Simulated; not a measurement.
# Ru4Se8, a composed functional: a self-consistent calculation at fixed positions

Program: an electronic-structure code (development build), plane waves with its own PAW datasets. The cell is strained, with displaced atoms. It was generated, and needn't be a real material.

## Input

Lengths are in Å, energies in eV and positions fractional. Keys for the starting density, mixing and convergence are left out.

```yaml
crystal:
  lattice:
    - [5.744401, -0.018613, 0.094066]
    - [-0.018613, 5.988119, 0.028283]
    - [0.094066, 0.028283, 5.879211]
  atoms:
    - { symbol: Ru, position: [0.044558, 0.004489, 0.054815] }
    - { symbol: Ru, position: [0.523692, 0.998431, 0.537737] }
    - { symbol: Ru, position: [0.531677, 0.487867, 0.025002] }
    - { symbol: Ru, position: [0.981037, 0.552177, 0.526945] }
    - { symbol: Se, position: [0.357261, 0.371203, 0.339759] }
    - { symbol: Se, position: [0.14586, 0.630991, 0.911126] }
    - { symbol: Se, position: [0.835471, 0.118836, 0.635399] }
    - { symbol: Se, position: [0.640109, 0.872895, 0.150682] }
    - { symbol: Se, position: [0.615139, 0.672541, 0.619846] }
    - { symbol: Se, position: [0.909686, 0.365889, 0.127372] }
    - { symbol: Se, position: [0.08786, 0.852556, 0.396014] }
    - { symbol: Se, position: [0.383542, 0.061252, 0.896114] }
kpoints:
  mp_grid: { grid: [3, 3, 3], shift: [0.5, 0.0, 0.0] }
magnetization:
  spin_polarized: false
scf:
  occupations: { method: fermi_dirac, width: 0.0195 }
  lower_state_search: "off"
hamiltonian:
  pseudopotentials: { kind: paw }
  xc: { exchange: r2scan, correlation: pbe }
basis:
  ecutwfc: 500
```

## Result

- Free energy: -67379.3662 eV per cell, -5614.9472 eV per atom (its zero depends on the PAW datasets)
- Energy extrapolated to zero smearing: -67379.3638 eV per cell
- Valence electrons: 192
- k-points at the start of the run: 14
- Spin: not polarised

Electrons near each atom are the smooth valence density's integral over a sphere (radii in Å: Ru 1.40, Se 1.40). The spheres may overlap, only waves up to 11 Å⁻¹ are summed, and the values aren't ionic charges.

| Atom | Electrons |
|---|---|
| Ru 1 | 15.85 |
| Ru 2 | 16.25 |
| Ru 3 | 15.50 |
| Ru 4 | 15.78 |
| Se 5 | 15.37 |
| Se 6 | 15.32 |
| Se 7 | 15.72 |
| Se 8 | 15.31 |
| Se 9 | 15.80 |
| Se 10 | 15.38 |
| Se 11 | 15.99 |
| Se 12 | 15.71 |

Long-wave Fourier components of the smooth valence density, as its integral over the cell times exp(-iG·r), in electrons:

| h k l | d, Å | Re | Im |
|---|---|---|---|
| 0 1 0 | 5.988 | 7.25 | 11.8 |
| 0 0 1 | 5.877 | 2.43 | -7.09 |
| 1 0 0 | 5.742 | 0.59 | 3.50 |
| 0 1 1 | 4.215 | -8.17 | -2.15 |
| 1 0 1 | 4.175 | -5.48 | -18.7 |
| 0 1 -1 | 4.174 | 2.41 | -14.1 |
| 1 -1 0 | 4.158 | -5.37 | 1.60 |
| 1 1 0 | 4.131 | -5.41 | 4.28 |
| 1 0 -1 | 4.042 | 3.66 | -4.39 |
| 1 1 1 | 3.428 | 17.0 | -15.4 |
| 1 -1 1 | 3.421 | 4.32 | -19.2 |
| 1 -1 -1 | 3.368 | 6.46 | 13.5 |
| 1 1 -1 | 3.333 | 7.87 | -9.26 |
| 0 2 0 | 2.994 | 33.2 | -0.17 |

This state isn't known to be the ground state.
